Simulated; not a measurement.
# Ho2Cl2O4H4, PBE: a self-consistent calculation at fixed positions

Program: an electronic-structure code (development build), plane waves with its own PAW datasets. The cell is strained, with displaced atoms. It was generated, and needn't be a real material.

## Input

Lengths are in Å, energies in eV and positions fractional. Keys for the starting density, mixing and convergence are left out.

```yaml
crystal:
  lattice:
    - [6.251651, -0.004866, -0.003908]
    - [-0.002837, 3.638449, -8.6e-05]
    - [-1.95588, 0.001369, 6.356073]
  atoms:
    - { symbol: Ho, position: [0.292285, 0.261956, 0.116949] }
    - { symbol: Ho, position: [0.705491, 0.757238, 0.897157] }
    - { symbol: Cl, position: [0.237885, 0.743085, 0.426922] }
    - { symbol: Cl, position: [0.759193, 0.247812, 0.567301] }
    - { symbol: O, position: [0.102995, 0.754146, 0.913367] }
    - { symbol: O, position: [0.899092, 0.256733, 0.090355] }
    - { symbol: H, position: [0.120135, 0.763174, 0.775473] }
    - { symbol: H, position: [0.865915, 0.2572, 0.21969] }
    - { symbol: O, position: [0.557355, 0.765103, 0.154085] }
    - { symbol: O, position: [0.448975, 0.259431, 0.816512] }
    - { symbol: H, position: [0.657645, 0.745985, 0.301663] }
    - { symbol: H, position: [0.332318, 0.241888, 0.703654] }
kpoints:
  mp_grid: { grid: [3, 5, 3], shift: [0.5, 0.0, 0.5] }
magnetization:
  spin_polarized: false
scf:
  occupations: { method: fermi_dirac }
  lower_state_search: "off"
hamiltonian:
  pseudopotentials: { kind: paw }
  xc: pbe
basis:
  ecutwfc: 420
```

## Result

- Free energy: -27137.9674 eV per cell, -2261.4973 eV per atom (its zero depends on the PAW datasets)
- Energy extrapolated to zero smearing: -27137.2339 eV per cell
- Valence electrons: 84
- k-points at the start of the run: 23
- Spin: not polarised

Electrons near each atom are the smooth valence density's integral over a sphere (radii in Å: Ho 1.40, Cl 1.28, O 0.95, H 0.66). The spheres may overlap, only waves up to 11 Å⁻¹ are summed, and the values aren't ionic charges.

| Atom | Electrons |
|---|---|
| Ho 1 | 18.82 |
| Ho 2 | 18.91 |
| Cl 3 | 6.23 |
| Cl 4 | 6.22 |
| O 5 | 5.87 |
| O 6 | 5.89 |
| H 7 | 1.09 |
| H 8 | 1.12 |
| O 9 | 5.87 |
| O 10 | 5.94 |
| H 11 | 0.97 |
| H 12 | 1.31 |

Long-wave Fourier components of the smooth valence density, as its integral over the cell times exp(-iG·r), in electrons:

| h k l | d, Å | Re | Im |
|---|---|---|---|
| 0 0 1 | 6.355 | 32.5 | -1.02 |
| 1 0 0 | 5.974 | -10.3 | 0.11 |
| 1 0 -1 | 5.181 | 12.2 | 1.59 |
| 1 0 1 | 3.826 | -19.3 | 0.55 |
| 0 1 0 | 3.638 | -0.45 | -0.01 |
| 1 0 -2 | 3.227 | 19.6 | 2.21 |
| 0 0 2 | 3.177 | 7.66 | -1.28 |
| 0 1 -1 | 3.158 | 11.2 | 0.82 |
| 0 1 1 | 3.158 | -11.4 | 2.47 |
| 1 -1 0 | 3.110 | 16.7 | 1.86 |
| 1 1 0 | 3.105 | -16.9 | 1.75 |
| 2 0 -1 | 3.075 | -14.1 | -2.72 |
| 2 0 0 | 2.987 | -20.8 | -0.73 |
| 1 -1 -1 | 2.979 | 14.6 | 2.23 |

This state isn't known to be the ground state.
